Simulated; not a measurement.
# Ni2InNd, a composed functional: a self-consistent calculation at fixed positions

Program: an electronic-structure code (development build), plane waves with its own PAW datasets. The cell is a known structure type with other elements put in, then strained and with its atoms displaced. It was generated, and needn't be a real material.

## Input

Lengths are in Å, energies in eV and positions fractional. Keys for the starting density, mixing and convergence are left out.

```yaml
crystal:
  lattice:
    - [0.004081, 3.23173, 3.260158]
    - [3.308673, -0.034813, 3.299051]
    - [3.250234, 3.212184, 0.023626]
  atoms:
    - { symbol: Ni, position: [0.259536, 0.249405, 0.250966] }
    - { symbol: Ni, position: [0.745235, 0.759449, 0.739682] }
    - { symbol: In, position: [0.005041, 0.984192, 0.013086] }
    - { symbol: Nd, position: [0.492843, 0.501859, 0.485884] }
kpoints:
  mp_grid: { grid: [5, 5, 5], shift: [0.0, 0.0, 0.5] }
magnetization:
  spin_polarized: false
scf:
  occupations: { method: fermi_dirac }
  lower_state_search: standard
hamiltonian:
  pseudopotentials: { kind: paw }
  xc: { exchange: r2scan, correlation: pbe }
basis:
  ecutwfc: 500
```

## Result

- Free energy: -24643.2766 eV per cell, -6160.8192 eV per atom (its zero depends on the PAW datasets)
- Energy extrapolated to zero smearing: -24643.0950 eV per cell
- Valence electrons: 63
- k-points at the start of the run: 63
- Spin: not polarised

Electrons near each atom are the smooth valence density's integral over a sphere (radii in Å: Ni 1.38, In 1.40, Nd 1.40). The spheres may overlap, only waves up to 11 Å⁻¹ are summed, and the values aren't ionic charges.

| Atom | Electrons |
|---|---|
| Ni 1 | 17.56 |
| Ni 2 | 17.56 |
| In 3 | 11.61 |
| Nd 4 | 11.71 |

Long-wave Fourier components of the smooth valence density, as its integral over the cell times exp(-iG·r), in electrons:

| h k l | d, Å | Re | Im |
|---|---|---|---|
| 0 1 0 | 3.817 | 1.53 | 0.98 |
| 1 1 1 | 3.763 | 2.18 | -1.18 |
| 1 0 0 | 3.757 | -0.69 | -0.65 |
| 0 0 1 | 3.727 | -0.40 | -1.51 |
| 0 1 1 | 3.277 | -13.1 | 0.66 |
| 1 1 0 | 3.267 | -13.1 | 2.02 |
| 1 0 1 | 3.239 | -13.1 | -0.37 |
| 1 2 1 | 2.336 | 33.7 | -0.01 |
| 1 -1 0 | 2.323 | 33.5 | -0.20 |
| 0 1 -1 | 2.305 | 33.1 | -0.74 |
| 2 1 1 | 2.295 | 33.0 | -0.22 |
| 1 0 -1 | 2.292 | 33.1 | -0.94 |
| 1 1 2 | 2.285 | 32.9 | 0.70 |
| 0 2 1 | 1.994 | 1.06 | 0.36 |

This state isn't known to be the ground state.
